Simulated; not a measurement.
# Cl2O2B2, PBE: a self-consistent calculation at fixed positions

Program: an electronic-structure code (development build), plane waves with its own PAW datasets. The cell is a known structure type with other elements put in, then strained and with its atoms displaced. It was generated, and needn't be a real material.

## Input

Lengths are in Å, energies in eV and positions fractional. Keys for the starting density, mixing and convergence are left out.

```yaml
crystal:
  lattice:
    - [3.431083, -0.03429, -0.006961]
    - [-0.03429, 3.492028, 0.001336]
    - [-0.011799, 0.002265, 5.770895]
  atoms:
    - { symbol: Cl, position: [0.049207, 0.488899, 0.651332] }
    - { symbol: Cl, position: [0.455924, 0.01981, 0.338655] }
    - { symbol: O, position: [0.968042, 0.956156, 0.04287] }
    - { symbol: O, position: [0.471056, 0.479393, 0.018601] }
    - { symbol: B, position: [0.988858, 0.476664, 0.204771] }
    - { symbol: B, position: [0.484027, 0.883242, 0.801863] }
kpoints:
  mp_grid: { grid: [5, 5, 3], shift: [0.0, 0.0, 0.5] }
magnetization:
  spin_polarized: false
scf:
  occupations: { method: fermi_dirac }
  lower_state_search: "off"
hamiltonian:
  pseudopotentials: { kind: paw }
  xc: pbe
basis:
  ecutwfc: 420
```

## Result

- Free energy: -3594.5925 eV per cell, -599.0987 eV per atom (its zero depends on the PAW datasets)
- Energy extrapolated to zero smearing: -3594.5652 eV per cell
- Valence electrons: 32
- k-points at the start of the run: 38
- Spin: not polarised

Electrons near each atom are the smooth valence density's integral over a sphere (radii in Å: Cl 1.28, O 0.95, B 1.15). The spheres may overlap, only waves up to 11 Å⁻¹ are summed, and the values aren't ionic charges.

| Atom | Electrons |
|---|---|
| Cl 1 | 6.14 |
| Cl 2 | 6.17 |
| O 3 | 5.43 |
| O 4 | 5.47 |
| B 5 | 2.08 |
| B 6 | 2.04 |

Long-wave Fourier components of the smooth valence density, as its integral over the cell times exp(-iG·r), in electrons:

| h k l | d, Å | Re | Im |
|---|---|---|---|
| 0 0 1 | 5.771 | 5.78 | -2.33 |
| 0 1 0 | 3.491 | -0.45 | 0.60 |
| 1 0 0 | 3.431 | -0.12 | -2.30 |
| 0 1 1 | 2.988 | -0.91 | -3.40 |
| 0 1 -1 | 2.986 | 0.63 | 5.63 |
| 1 0 -1 | 2.954 | -0.68 | -1.61 |
| 1 0 1 | 2.944 | 0.03 | 3.90 |
| 0 0 2 | 2.885 | 3.74 | -3.22 |
| 1 -1 0 | 2.472 | 1.73 | 0.33 |
| 1 1 0 | 2.423 | 1.13 | 2.42 |
| 1 -1 -1 | 2.275 | 10.2 | 1.21 |
| 1 -1 1 | 2.269 | 6.99 | -1.13 |
| 1 1 -1 | 2.236 | 7.89 | 3.19 |
| 1 1 1 | 2.232 | 8.19 | 1.34 |

This state isn't known to be the ground state.
